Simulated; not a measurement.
# Te2Rb4O6, r2SCAN: a self-consistent calculation at fixed positions

Program: an electronic-structure code (development build), plane waves with its own PAW datasets. The cell is strained, with displaced atoms. It was generated, and needn't be a real material.

## Input

Lengths are in Å, energies in eV and positions fractional. Keys for the starting density, mixing and convergence are left out.

```yaml
crystal:
  lattice:
    - [-0.074542, 6.472597, 0.076688]
    - [5.697078, -3.300947, 0.052378]
    - [-0.120909, -0.088641, -7.446105]
  atoms:
    - { symbol: Te, position: [0.33022, 0.684179, 0.637832] }
    - { symbol: Te, position: [0.666828, 0.319774, 0.336674] }
    - { symbol: Rb, position: [0.658391, 0.332549, 0.855575] }
    - { symbol: Rb, position: [0.352394, 0.691774, 0.12011] }
    - { symbol: O, position: [0.772589, 0.534231, 0.543853] }
    - { symbol: O, position: [0.21324, 0.473021, 0.453069] }
    - { symbol: Rb, position: [0.00159, 0.011569, 0.515205] }
    - { symbol: Rb, position: [0.007314, 0.00631, 0.012149] }
    - { symbol: O, position: [0.193596, 0.792109, 0.767565] }
    - { symbol: O, position: [0.379868, 0.199381, 0.224874] }
    - { symbol: O, position: [0.842466, 0.214669, 0.20953] }
    - { symbol: O, position: [0.630295, 0.805929, 0.78636] }
kpoints:
  mp_grid: { grid: [3, 3, 3], shift: [0.5, 0.0, 0.5] }
magnetization:
  spin_polarized: false
scf:
  occupations: { method: fermi_dirac }
  lower_state_search: "off"
hamiltonian:
  pseudopotentials: { kind: paw }
  xc: r2scan
basis:
  ecutwfc: 500
```

## Result

- Free energy: -30508.4942 eV per cell, -2542.3745 eV per atom (its zero depends on the PAW datasets)
- Energy extrapolated to zero smearing: -30508.3907 eV per cell
- Valence electrons: 104
- k-points at the start of the run: 14
- Spin: not polarised

Electrons near each atom are the smooth valence density's integral over a sphere (radii in Å: Te 1.40, Rb 1.40, O 0.95). The spheres may overlap, only waves up to 11 Å⁻¹ are summed, and the values aren't ionic charges.

| Atom | Electrons |
|---|---|
| Te 1 | 15.30 |
| Te 2 | 14.93 |
| Rb 3 | 7.48 |
| Rb 4 | 7.47 |
| O 5 | 5.63 |
| O 6 | 5.73 |
| Rb 7 | 7.49 |
| Rb 8 | 7.53 |
| O 9 | 5.86 |
| O 10 | 5.78 |
| O 11 | 5.70 |
| O 12 | 5.63 |

Long-wave Fourier components of the smooth valence density, as its integral over the cell times exp(-iG·r), in electrons:

| h k l | d, Å | Re | Im |
|---|---|---|---|
| 0 0 1 | 7.442 | -13.3 | -0.48 |
| 1 -1 0 | 5.674 | -12.2 | 0.48 |
| 0 1 0 | 5.656 | -7.54 | 0.00 |
| 1 0 0 | 5.560 | -7.92 | -0.27 |
| 0 1 -1 | 4.576 | 44.7 | -1.56 |
| 1 0 -1 | 4.535 | -8.56 | 1.81 |
| 1 -1 -1 | 4.523 | 11.1 | -0.16 |
| 1 -1 1 | 4.501 | -3.85 | 0.00 |
| 0 1 1 | 4.434 | -17.0 | -0.56 |
| 1 0 1 | 4.377 | 7.90 | 1.33 |
| 0 0 2 | 3.721 | -7.42 | -3.57 |
| 1 -2 0 | 3.292 | 37.6 | 3.05 |
| 2 -1 0 | 3.235 | 29.5 | 3.84 |
| 1 1 0 | 3.225 | 34.5 | -2.87 |

This state isn't known to be the ground state.
